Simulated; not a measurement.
# GeLiGa, r2SCAN: a self-consistent calculation at fixed positions

Program: an electronic-structure code (development build), plane waves with its own PAW datasets. The cell is a known structure type with other elements put in, then strained and with its atoms displaced. It was generated, and needn't be a real material.

## Input

Lengths are in Å, energies in eV and positions fractional. Keys for the starting density, mixing and convergence are left out.

```yaml
crystal:
  lattice:
    - [-0.007831, 3.134553, 3.12896]
    - [3.113699, 0.000744, 3.120385]
    - [3.110713, 3.122992, 0.00373]
  atoms:
    - { symbol: Ge, position: [0.504792, 0.508287, 0.49691] }
    - { symbol: Li, position: [0.989483, 0.00797, 0.013451] }
    - { symbol: Ga, position: [0.23168, 0.241596, 0.246077] }
kpoints:
  mp_grid: { grid: [5, 5, 5], shift: [0.0, 0.5, 0.5] }
magnetization:
  spin_polarized: false
scf:
  occupations: { method: fermi_dirac }
  lower_state_search: "off"
hamiltonian:
  pseudopotentials: { kind: paw }
  xc: r2scan
basis:
  ecutwfc: 500
```

## Result

- Free energy: -8298.9371 eV per cell, -2766.3124 eV per atom (its zero depends on the PAW datasets)
- Energy extrapolated to zero smearing: -8298.9337 eV per cell
- Valence electrons: 30
- k-points at the start of the run: 63
- Spin: not polarised

Electrons near each atom are the smooth valence density's integral over a sphere (radii in Å: Ge 1.40, Li 1.40, Ga 1.40). The spheres may overlap, only waves up to 11 Å⁻¹ are summed, and the values aren't ionic charges.

| Atom | Electrons |
|---|---|
| Ge 1 | 12.80 |
| Li 2 | 2.60 |
| Ga 3 | 11.98 |

Long-wave Fourier components of the smooth valence density, as the integral over the cell of the density times exp(-iG·r), in electrons:

| h k l | d, Å | Re | Im |
|---|---|---|---|
| 1 0 0 | 3.616 | -7.55 | -9.46 |
| 1 1 1 | 3.604 | -10.5 | 10.3 |
| 0 1 0 | 3.603 | -8.14 | -9.49 |
| 0 0 1 | 3.598 | -8.42 | -10.3 |
| 1 0 1 | 3.128 | 2.53 | -1.44 |
| 1 1 0 | 3.123 | 2.54 | -2.33 |
| 0 1 1 | 3.116 | 2.44 | -1.30 |
| 2 1 1 | 2.215 | 16.5 | 1.54 |
| 1 -1 0 | 2.212 | 16.8 | 0.82 |
| 1 0 -1 | 2.208 | 16.8 | 0.52 |
| 0 1 -1 | 2.206 | 16.8 | -0.29 |
| 1 2 1 | 2.204 | 16.5 | 0.73 |
| 1 1 2 | 2.204 | 16.6 | 1.03 |
| 2 0 1 | 1.890 | -7.12 | 6.70 |

This state isn't known to be the ground state.
